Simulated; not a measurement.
# Nd2Rh4, r2SCAN: a self-consistent calculation at fixed positions

Program: an electronic-structure code (development build), plane waves with its own PAW datasets. The cell matches entry 2310888 of the Crystallography Open Database, at 1.011 times its volume per atom.

## Input

Lengths are in Å, energies in eV and positions fractional. Keys for the starting density, mixing and convergence are left out.

```yaml
crystal:
  lattice:
    - [0.0, 3.79559207, 3.79559207]
    - [3.79559207, 0.0, 3.79559207]
    - [3.79559207, 3.79559207, 0.0]
  atoms:
    - { symbol: Nd, position: [0.0, 0.0, 0.0], spin: 3.0 }
    - { symbol: Nd, position: [0.25, 0.25, 0.25], spin: 3.0 }
    - { symbol: Rh, position: [0.625, 0.625, 0.625], spin: 1.0 }
    - { symbol: Rh, position: [0.125, 0.625, 0.625], spin: 1.0 }
    - { symbol: Rh, position: [0.625, 0.625, 0.125], spin: 1.0 }
    - { symbol: Rh, position: [0.625, 0.125, 0.625], spin: 1.0 }
kpoints:
  mp_grid: { grid: [4, 4, 4], shift: [0.0, 0.0, 0.0] }
magnetization:
  spin_polarized: true
scf:
  occupations: { method: fermi_dirac }
hamiltonian:
  pseudopotentials: { kind: paw }
  xc: r2scan
basis:
  ecutwfc: 500
```

## Result

- Free energy: -40355.9418 eV per cell, -6725.9903 eV per atom (its zero depends on the PAW datasets)
- Energy extrapolated to zero smearing: -40355.8621 eV per cell
- Valence electrons: 96
- k-points at the start of the run: 36 (the crystal's symmetry wasn't imposed)
- Spin: collinear
- Total spin moment of the cell: about 5.9 μB

Electrons near each atom are the smooth valence density's integral over a sphere (radii in Å: Nd 1.40, Rh 1.40). The spheres may overlap, only waves up to 11 Å⁻¹ are summed, and the values aren't ionic charges. The spin moments are the program's own, from other spheres that don't overlap.

| Atom | Electrons | Spin moment, μB |
|---|---|---|
| Nd 1 | 11.63 | 3.14 |
| Nd 2 | 11.63 | 3.14 |
| Rh 3 | 16.39 | -0.16 |
| Rh 4 | 16.39 | -0.16 |
| Rh 5 | 16.40 | -0.16 |
| Rh 6 | 16.39 | -0.16 |

Long-wave Fourier components of the smooth valence density, as the integral over the cell of the density times exp(-iG·r), in electrons:

| h k l | d, Å | Re | Im |
|---|---|---|---|
| 0 0 1 | 4.383 | -9.79 | 9.78 |
| 0 1 0 | 4.383 | -9.79 | 9.78 |
| 1 0 0 | 4.383 | -9.78 | 9.79 |
| 1 1 1 | 4.383 | -9.78 | -9.79 |
| 0 1 -1 | 2.684 | 11.1 | 0.00 |
| 1 0 -1 | 2.684 | 11.1 | 0.00 |
| 1 1 2 | 2.684 | 11.1 | 0.00 |
| 1 -1 0 | 2.684 | 11.1 | 0.00 |
| 1 2 1 | 2.684 | 11.1 | 0.00 |
| 2 1 1 | 2.684 | 11.1 | 0.00 |
| 0 1 2 | 2.289 | 15.7 | 15.7 |
| 0 2 1 | 2.289 | 15.7 | 15.7 |
| 1 0 2 | 2.289 | 15.7 | 15.7 |
| 1 1 -1 | 2.289 | 15.7 | -15.7 |

This state isn't known to be the ground state. An open f shell has many self-consistent states, and a run often ends in a higher one.
